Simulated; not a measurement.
# BeGd, HSE06: a self-consistent calculation at fixed positions

Program: an electronic-structure code (development build), plane waves with its own PAW datasets. The cell is a known structure type with other elements put in, at an estimated volume. It was generated, and needn't be a real material.

## Input

Lengths are in Å, energies in eV and positions fractional. Keys for the starting density, mixing and convergence are left out.

```yaml
crystal:
  lattice:
    - [3.29478535, 0.0, 0.0]
    - [0.0, 3.29478535, 0.0]
    - [0.0, 0.0, 3.29478535]
  atoms:
    - { symbol: Be, position: [0.0, 0.0, 0.0] }
    - { symbol: Gd, position: [0.5, 0.5, 0.5], spin: 7.0 }
kpoints:
  mp_grid: { grid: [3, 3, 3], shift: [0, 0, 0] }
magnetization:
  spin_polarized: true
scf:
  occupations: { method: fermi_dirac }
hamiltonian:
  pseudopotentials: { kind: paw }
  xc: hse06
basis:
  ecutwfc: 420
```

## Result

The hybrid ran on the mesh above. Its free energy and density were then corrected to a 6×6×6 mesh, by adding the change that a PBE run showed between the two meshes.

- Free energy: -9427.3601 eV per cell, -4713.6800 eV per atom (its zero depends on the PAW datasets)
- Valence electrons: 20
- k-points at the start of the run: 4
- Spin: collinear
- Total spin moment of the cell: about 7.5 μB

Electrons near each atom are the smooth valence density's integral over a sphere (radii in Å: Be 1.31, Gd 1.40). The spheres may overlap, only waves up to 11 Å⁻¹ are summed, and the values aren't ionic charges. The spin moments are the program's own, from other spheres that don't overlap.

| Atom | Electrons | Spin moment, μB |
|---|---|---|
| Be 1 | 1.81 | 0.01 |
| Gd 2 | 15.88 | 7.18 |

Long-wave Fourier components of the smooth valence density, as its integral over the cell times exp(-iG·r), in electrons:

| h k l | d, Å | Re | Im |
|---|---|---|---|
| 0 0 1 | 3.295 | -10.5 | 0.00 |
| 0 1 0 | 3.295 | -10.5 | 0.00 |
| 1 0 0 | 3.295 | -10.5 | 0.00 |
| 0 1 1 | 2.330 | 8.16 | 0.00 |
| 0 1 -1 | 2.330 | 8.16 | 0.00 |
| 1 0 1 | 2.330 | 8.16 | 0.00 |
| 1 0 -1 | 2.330 | 8.16 | 0.00 |
| 1 1 0 | 2.330 | 8.16 | 0.00 |
| 1 -1 0 | 2.330 | 8.16 | 0.00 |
| 1 1 1 | 1.902 | -6.11 | 0.00 |
| 1 1 -1 | 1.902 | -6.11 | 0.00 |
| 1 -1 1 | 1.902 | -6.11 | 0.00 |
| 1 -1 -1 | 1.902 | -6.11 | 0.00 |
| 0 0 2 | 1.647 | 4.48 | 0.00 |

This state isn't known to be the ground state.
